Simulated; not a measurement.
# Ru4Sb4, PBE: a self-consistent calculation at fixed positions

Program: an electronic-structure code (development build), plane waves with its own PAW datasets. The cell is strained, with displaced atoms. It was generated, and needn't be a real material.

## Input

Lengths are in Å, energies in eV and positions fractional. Keys for the starting density, mixing and convergence are left out.

```yaml
crystal:
  lattice:
    - [5.849676, -0.011157, 0.042935]
    - [-0.006929, 3.643951, -0.009581]
    - [0.047393, -0.017027, 6.448771]
  atoms:
    - { symbol: Ru, position: [0.022457, 0.255874, 0.226785] }
    - { symbol: Ru, position: [0.483241, 0.762338, 0.709799] }
    - { symbol: Ru, position: [0.5109, 0.242405, 0.301753] }
    - { symbol: Ru, position: [0.999755, 0.739764, 0.799717] }
    - { symbol: Sb, position: [0.205801, 0.266957, 0.565662] }
    - { symbol: Sb, position: [0.284687, 0.760496, 0.079575] }
    - { symbol: Sb, position: [0.700375, 0.239565, 0.933907] }
    - { symbol: Sb, position: [0.809584, 0.718148, 0.42296] }
kpoints:
  mp_grid: { grid: [3, 5, 3], shift: [0.5, 0.0, 0.5] }
magnetization:
  spin_polarized: false
scf:
  occupations: { method: fermi_dirac }
  lower_state_search: "off"
hamiltonian:
  pseudopotentials: { kind: paw }
  xc: pbe
basis:
  ecutwfc: 420
```

## Result

- Free energy: -49452.0251 eV per cell, -6181.5031 eV per atom (its zero depends on the PAW datasets)
- Energy extrapolated to zero smearing: -49451.9336 eV per cell
- Valence electrons: 124
- k-points at the start of the run: 23
- Spin: not polarised

Electrons near each atom are the smooth valence density's integral over a sphere (radii in Å: Ru 1.40, Sb 1.40). The spheres may overlap, only waves up to 11 Å⁻¹ are summed, and the values aren't ionic charges.

| Atom | Electrons |
|---|---|
| Ru 1 | 15.71 |
| Ru 2 | 15.42 |
| Ru 3 | 15.50 |
| Ru 4 | 15.46 |
| Sb 5 | 13.63 |
| Sb 6 | 13.53 |
| Sb 7 | 13.40 |
| Sb 8 | 13.51 |

Long-wave Fourier components of the smooth valence density, as its integral over the cell times exp(-iG·r), in electrons:

| h k l | d, Å | Re | Im |
|---|---|---|---|
| 0 0 1 | 6.448 | -1.78 | -2.07 |
| 1 0 0 | 5.849 | 1.46 | -3.17 |
| 1 0 1 | 4.364 | 0.82 | -0.88 |
| 1 0 -1 | 4.301 | 0.92 | 2.08 |
| 0 1 0 | 3.644 | -1.52 | -0.21 |
| 0 0 2 | 3.224 | -12.5 | 4.23 |
| 0 1 -1 | 3.179 | 26.2 | 1.98 |
| 0 1 1 | 3.165 | -20.1 | 2.92 |
| 1 -1 0 | 3.098 | -4.32 | -2.50 |
| 1 1 0 | 3.088 | -2.71 | 0.96 |
| 2 0 0 | 2.925 | 8.72 | -2.02 |
| 1 0 2 | 2.841 | -26.8 | 3.62 |
| 1 0 -2 | 2.806 | 25.9 | -0.62 |
| 1 -1 1 | 2.806 | -28.8 | -2.02 |

This state isn't known to be the ground state.
